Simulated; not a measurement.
# C4N8Hg4, a composed functional: a self-consistent calculation at fixed positions

Program: an electronic-structure code (development build), plane waves with its own PAW datasets. The cell is disordered. It was generated, and needn't be a real material.

## Input

Lengths are in Å, energies in eV and positions fractional. Keys for the starting density, mixing and convergence are left out.

```yaml
crystal:
  lattice:
    - [6.563255, 0.905009, 0.164059]
    - [0.294041, 7.000481, 0.050248]
    - [0.413337, 0.175402, 5.424671]
  atoms:
    - { symbol: C, position: [0.903661, 0.80075, 0.227267] }
    - { symbol: C, position: [0.102701, 0.256491, 0.198016] }
    - { symbol: C, position: [0.334969, 0.487638, 0.570414] }
    - { symbol: C, position: [0.624584, 0.920935, 0.839621] }
    - { symbol: "N", position: [0.503073, 0.159106, 0.195009] }
    - { symbol: "N", position: [0.536939, 0.193759, 0.589364] }
    - { symbol: "N", position: [0.232042, 0.127798, 0.541665] }
    - { symbol: "N", position: [0.915269, 0.507634, 0.539342] }
    - { symbol: "N", position: [0.849028, 0.105268, 0.397566] }
    - { symbol: "N", position: [0.65735, 0.595772, 0.833271] }
    - { symbol: "N", position: [0.287934, 0.043235, 0.927293] }
    - { symbol: "N", position: [0.640798, 0.445155, 0.256524] }
    - { symbol: Hg, position: [0.053066, 0.821393, 0.669179] }
    - { symbol: Hg, position: [0.274201, 0.575976, 0.089568] }
    - { symbol: Hg, position: [0.505745, 0.808804, 0.413819] }
    - { symbol: Hg, position: [0.826107, 0.221276, 0.882173] }
kpoints:
  mp_grid: { grid: [3, 3, 4], shift: [0.0, 0.5, 0.5] }
magnetization:
  spin_polarized: false
scf:
  occupations: { method: gaussian, width: 0.0559 }
  lower_state_search: "off"
hamiltonian:
  pseudopotentials: { kind: paw }
  xc: { exchange: slater, correlation: pbe }
basis:
  ecutwfc: 420
```

## Result

- Free energy: -57543.1231 eV per cell, -3596.4452 eV per atom (its zero depends on the PAW datasets)
- Energy extrapolated to zero smearing: -57543.1152 eV per cell
- Valence electrons: 136
- k-points at the start of the run: 18
- Spin: not polarised

Electrons near each atom are the smooth valence density's integral over a sphere (radii in Å: C 1.06, N 1.02, Hg 1.40). The spheres may overlap, only waves up to 11 Å⁻¹ are summed, and the values aren't ionic charges.

| Atom | Electrons |
|---|---|
| C 1 | 2.87 |
| C 2 | 2.86 |
| C 3 | 2.86 |
| C 4 | 2.89 |
| N 5 | 4.06 |
| N 6 | 4.10 |
| N 7 | 4.10 |
| N 8 | 4.05 |
| N 9 | 4.11 |
| N 10 | 4.10 |
| N 11 | 4.10 |
| N 12 | 4.06 |
| Hg 13 | 18.35 |
| Hg 14 | 18.34 |
| Hg 15 | 18.34 |
| Hg 16 | 18.31 |

Long-wave Fourier components of the smooth valence density, as the integral over the cell of the density times exp(-iG·r), in electrons:

| h k l | d, Å | Re | Im |
|---|---|---|---|
| 0 1 0 | 6.893 | 4.65 | 10.6 |
| 1 0 0 | 6.490 | -2.35 | -2.09 |
| 0 0 1 | 5.412 | -3.76 | 5.47 |
| 1 1 0 | 5.200 | 22.8 | 2.98 |
| 1 0 1 | 4.373 | -4.27 | 20.4 |
| 1 -1 0 | 4.360 | -15.5 | 12.8 |
| 0 1 1 | 4.308 | -9.93 | -5.77 |
| 0 1 -1 | 4.207 | -16.9 | -28.5 |
| 1 0 -1 | 3.969 | 14.1 | -22.0 |
| 1 1 1 | 3.946 | 13.0 | 20.0 |
| 1 1 -1 | 3.580 | 16.7 | -3.11 |
| 1 -1 1 | 3.482 | 12.3 | 9.70 |
| 0 2 0 | 3.446 | -17.1 | -7.63 |
| 1 -1 -1 | 3.314 | -24.8 | 12.9 |

This state isn't known to be the ground state.
